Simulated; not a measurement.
# B2O6Ba2Na2, r2SCAN: a self-consistent calculation at fixed positions

Program: an electronic-structure code (development build), plane waves with its own PAW datasets. The cell is strained, with displaced atoms. It was generated, and needn't be a real material.

## Input

Lengths are in Å, energies in eV and positions fractional. Keys for the starting density, mixing and convergence are left out.

```yaml
crystal:
  lattice:
    - [4.965691, 2.745212, -0.03923]
    - [4.982962, -2.774906, 0.127387]
    - [0.943063, 0.179719, -6.142395]
  atoms:
    - { symbol: B, position: [0.828152, 0.838997, 0.755227] }
    - { symbol: B, position: [0.165041, 0.158746, 0.236012] }
    - { symbol: O, position: [0.69821, 0.698361, 0.686624] }
    - { symbol: O, position: [0.293872, 0.303053, 0.319242] }
    - { symbol: Ba, position: [0.169272, 0.165214, 0.754292] }
    - { symbol: Ba, position: [0.818446, 0.845876, 0.246071] }
    - { symbol: O, position: [0.699859, 0.110401, 0.784839] }
    - { symbol: O, position: [0.897979, 0.315521, 0.218412] }
    - { symbol: O, position: [0.308198, 0.896489, 0.203213] }
    - { symbol: O, position: [0.118022, 0.665351, 0.795628] }
    - { symbol: Na, position: [0.50764, 0.474407, 0.000234] }
    - { symbol: Na, position: [0.496976, 0.50709, 0.499062] }
kpoints:
  mp_grid: { grid: [4, 4, 3], shift: [0.0, 0.0, 0.0] }
magnetization:
  spin_polarized: false
scf:
  occupations: { method: fermi_dirac }
  lower_state_search: "off"
hamiltonian:
  pseudopotentials: { kind: paw }
  xc: r2scan
basis:
  ecutwfc: 500
```

## Result

- Free energy: -18647.1739 eV per cell, -1553.9312 eV per atom (its zero depends on the PAW datasets)
- Energy extrapolated to zero smearing: -18647.1739 eV per cell
- Valence electrons: 80
- k-points at the start of the run: 26
- Spin: not polarised

Electrons near each atom are the smooth valence density's integral over a sphere (radii in Å: B 1.15, O 0.95, Ba 1.40, Na 1.40). The spheres may overlap, only waves up to 11 Å⁻¹ are summed, and the values aren't ionic charges.

| Atom | Electrons |
|---|---|
| B 1 | 4.96 |
| B 2 | 5.66 |
| O 3 | 5.79 |
| O 4 | 5.77 |
| Ba 5 | 7.36 |
| Ba 6 | 7.36 |
| O 7 | 5.91 |
| O 8 | 5.94 |
| O 9 | 5.95 |
| O 10 | 5.81 |
| Na 11 | 8.39 |
| Na 12 | 8.33 |

Long-wave Fourier components of the smooth valence density, as its integral over the cell times exp(-iG·r), in electrons:

| h k l | d, Å | Re | Im |
|---|---|---|---|
| 0 0 1 | 6.142 | 1.70 | 0.01 |
| 1 1 0 | 4.923 | 4.15 | 0.28 |
| 0 1 0 | 4.841 | -6.59 | -1.61 |
| 1 0 0 | 4.780 | -6.41 | 0.00 |
| 1 1 1 | 4.142 | -3.05 | 1.26 |
| 1 0 1 | 4.016 | -3.30 | -0.22 |
| 0 1 1 | 3.836 | -3.39 | -1.66 |
| 0 1 -1 | 3.769 | 8.74 | -0.08 |
| 1 1 -1 | 3.598 | 12.7 | 0.59 |
| 1 0 -1 | 3.568 | 8.65 | 0.02 |
| 0 0 2 | 3.071 | -18.9 | 0.29 |
| 1 2 0 | 2.839 | -14.8 | -2.21 |
| 2 1 0 | 2.802 | -15.7 | -0.09 |
| 1 1 2 | 2.792 | 5.65 | 0.95 |

This state isn't known to be the ground state.
